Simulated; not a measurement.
# Eu5Zn2B6, r2SCAN: a self-consistent calculation at fixed positions

Program: an electronic-structure code (development build), plane waves with its own PAW datasets. The cell is a known structure type with other elements put in, at an estimated volume. It was generated, and needn't be a real material.

## Input

Lengths are in Å, energies in eV and positions fractional. Keys for the starting density, mixing and convergence are left out.

```yaml
crystal:
  lattice:
    - [2.847657, 4.932284, 0.0]
    - [-2.847657, 4.932284, 0.0]
    - [0.0, -3.288189, 8.433171]
  atoms:
    - { symbol: Eu, position: [0.253, 0.253, 0.759] }
    - { symbol: Eu, position: [0.747, 0.747, 0.241] }
    - { symbol: Zn, position: [0.109, 0.109, 0.327] }
    - { symbol: Zn, position: [0.891, 0.891, 0.673] }
    - { symbol: B, position: [0.864, 0.136, 0.5] }
    - { symbol: B, position: [0.5, 0.864, 0.5] }
    - { symbol: B, position: [0.136, 0.5, 0.5] }
    - { symbol: B, position: [0.136, 0.864, 0.5] }
    - { symbol: B, position: [0.5, 0.136, 0.5] }
    - { symbol: B, position: [0.864, 0.5, 0.5] }
    - { symbol: Eu, position: [0.0, 0.0, 0.0] }
    - { symbol: Eu, position: [0.416, 0.416, 0.248] }
    - { symbol: Eu, position: [0.584, 0.584, 0.752] }
kpoints:
  mp_grid: { grid: [4, 4, 2], shift: [0.0, 0.0, 0.0] }
magnetization:
  spin_polarized: false
scf:
  occupations: { method: fermi_dirac }
  lower_state_search: standard
hamiltonian:
  pseudopotentials: { kind: paw }
  xc: r2scan
basis:
  ecutwfc: 500
```

## Result

- Free energy: -51454.8281 eV per cell, -3958.0637 eV per atom (its zero depends on the PAW datasets)
- Energy extrapolated to zero smearing: -51454.4956 eV per cell
- Valence electrons: 127
- k-points at the start of the run: 14
- Spin: not polarised

Electrons near each atom are the smooth valence density's integral over a sphere (radii in Å: Eu 1.40, Zn 1.40, B 1.15). The spheres may overlap, only waves up to 11 Å⁻¹ are summed, and the values aren't ionic charges.

| Atom | Electrons |
|---|---|
| Eu 1 | 14.79 |
| Eu 2 | 14.79 |
| Zn 3 | 11.59 |
| Zn 4 | 11.59 |
| B 5 | 3.08 |
| B 6 | 3.08 |
| B 7 | 3.08 |
| B 8 | 3.08 |
| B 9 | 3.08 |
| B 10 | 3.08 |
| Eu 11 | 14.70 |
| Eu 12 | 14.75 |
| Eu 13 | 14.75 |

Long-wave Fourier components of the smooth valence density, as its integral over the cell times exp(-iG·r), in electrons:

| h k l | d, Å | Re | Im |
|---|---|---|---|
| 0 0 1 | 8.433 | -9.36 | 0.00 |
| 1 1 -1 | 4.841 | 7.27 | 0.00 |
| 0 1 0 | 4.841 | 7.30 | 0.00 |
| 1 0 0 | 4.841 | 7.30 | 0.00 |
| 0 1 -1 | 4.595 | 2.52 | 0.00 |
| 1 0 -1 | 4.595 | 2.52 | 0.00 |
| 1 1 0 | 4.595 | 2.49 | 0.00 |
| 0 0 2 | 4.217 | -35.4 | 0.00 |
| 0 1 1 | 3.889 | 4.21 | 0.00 |
| 1 0 1 | 3.889 | 4.21 | 0.00 |
| 1 1 -2 | 3.889 | 4.18 | 0.00 |
| 0 1 -2 | 3.532 | 11.5 | 0.00 |
| 1 0 -2 | 3.532 | 11.5 | 0.00 |
| 1 1 1 | 3.532 | 11.5 | 0.00 |

This state isn't known to be the ground state.
